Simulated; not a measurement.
# Cu4Sc4O8, PBE +U: a self-consistent calculation at fixed positions

Program: an electronic-structure code (development build), plane waves with its own PAW datasets. The cell matches entry 4000163 of the Crystallography Open Database, at 0.976 times its volume per atom.

## Input

Lengths are in Å, energies in eV and positions fractional. Keys for the starting density, mixing and convergence are left out.

```yaml
crystal:
  lattice:
    - [3.19269163, 0.0, 11.31114832]
    - [-1.59634581, 2.76495288, 0.0]
    - [3.19269163, 0.0, -11.31114832]
  atoms:
    - { symbol: Cu, position: [0.29165, 0.6667, 0.04165] }
    - { symbol: Cu, position: [0.79165, 0.6667, 0.54165] }
    - { symbol: Cu, position: [0.2083, 0.3333, 0.4583] }
    - { symbol: Cu, position: [0.7083, 0.3333, 0.9583] }
    - { symbol: Sc, position: [0.0, 0.0, 0.0] }
    - { symbol: Sc, position: [0.5, 0.0, 0.5] }
    - { symbol: Sc, position: [0.25, 0.0, 0.75] }
    - { symbol: Sc, position: [0.75, 0.0, 0.25] }
    - { symbol: O, position: [0.211425, 0.6667, 0.121875] }
    - { symbol: O, position: [0.711425, 0.6667, 0.621875] }
    - { symbol: O, position: [0.128075, 0.3333, 0.538525] }
    - { symbol: O, position: [0.628075, 0.3333, 0.038525] }
    - { symbol: O, position: [0.371875, 0.6667, 0.961425] }
    - { symbol: O, position: [0.871875, 0.6667, 0.461425] }
    - { symbol: O, position: [0.288575, 0.3334, 0.378125] }
    - { symbol: O, position: [0.788575, 0.3334, 0.878125] }
kpoints:
  mp_grid: { grid: [4, 6, 4], shift: [0.5, 0.5, 0.5] }
magnetization:
  spin_polarized: true
scf:
  occupations: { method: fermi_dirac }
hamiltonian:
  pseudopotentials: { kind: paw }
  xc: pbe
  hubbard:
    projectors: all-electron-ortho-atomic
    sites: [{ species: Cu, l: d, u_eff: 5.8 }]
basis:
  ecutwfc: 420
```

## Result

- Free energy: -39598.3052 eV per cell, -2474.8941 eV per atom (its zero depends on the PAW datasets)
- Energy extrapolated to zero smearing: -39598.3052 eV per cell
- Valence electrons: 168
- k-points at the start of the run: 48
- Spin: collinear, with every site's spin moment under 0.01 μB

Electrons near each atom are the smooth valence density's integral over a sphere (radii in Å: Cu 1.40, Sc 1.40, O 0.95). The spheres may overlap, only waves up to 11 Å⁻¹ are summed, and the values aren't ionic charges.

| Atom | Electrons |
|---|---|
| Cu 1 | 19.14 |
| Cu 2 | 19.14 |
| Cu 3 | 19.14 |
| Cu 4 | 19.14 |
| Sc 5 | 10.06 |
| Sc 6 | 10.06 |
| Sc 7 | 10.06 |
| Sc 8 | 10.06 |
| O 9 | 5.80 |
| O 10 | 5.80 |
| O 11 | 5.80 |
| O 12 | 5.80 |
| O 13 | 5.80 |
| O 14 | 5.80 |
| O 15 | 5.80 |
| O 16 | 5.80 |

Long-wave Fourier components of the smooth valence density, as its integral over the cell times exp(-iG·r), in electrons:

| h k l | d, Å | Re | Im |
|---|---|---|---|
| 2 0 -2 | 5.656 | -14.3 | 0.00 |
| 4 0 -4 | 2.828 | 59.3 | 0.00 |
| 0 1 0 | 2.765 | -21.7 | 0.00 |
| 1 0 1 | 2.765 | -21.7 | -0.01 |
| 1 -1 1 | 2.765 | -21.7 | -0.01 |
| 1 1 -1 | 2.686 | 63.2 | 0.00 |
| 1 -1 -1 | 2.686 | -63.2 | 0.00 |
| 0 0 2 | 2.686 | 63.2 | 0.02 |
| 2 0 0 | 2.686 | -63.2 | -0.02 |
| 0 1 -2 | 2.686 | -63.2 | 0.02 |
| 2 -1 0 | 2.686 | 63.2 | 0.02 |
| 2 1 -2 | 2.484 | 40.9 | 0.00 |
| 2 -1 -2 | 2.484 | 40.9 | 0.00 |
| 3 0 -1 | 2.484 | 40.9 | 0.01 |

This state isn't known to be the ground state.
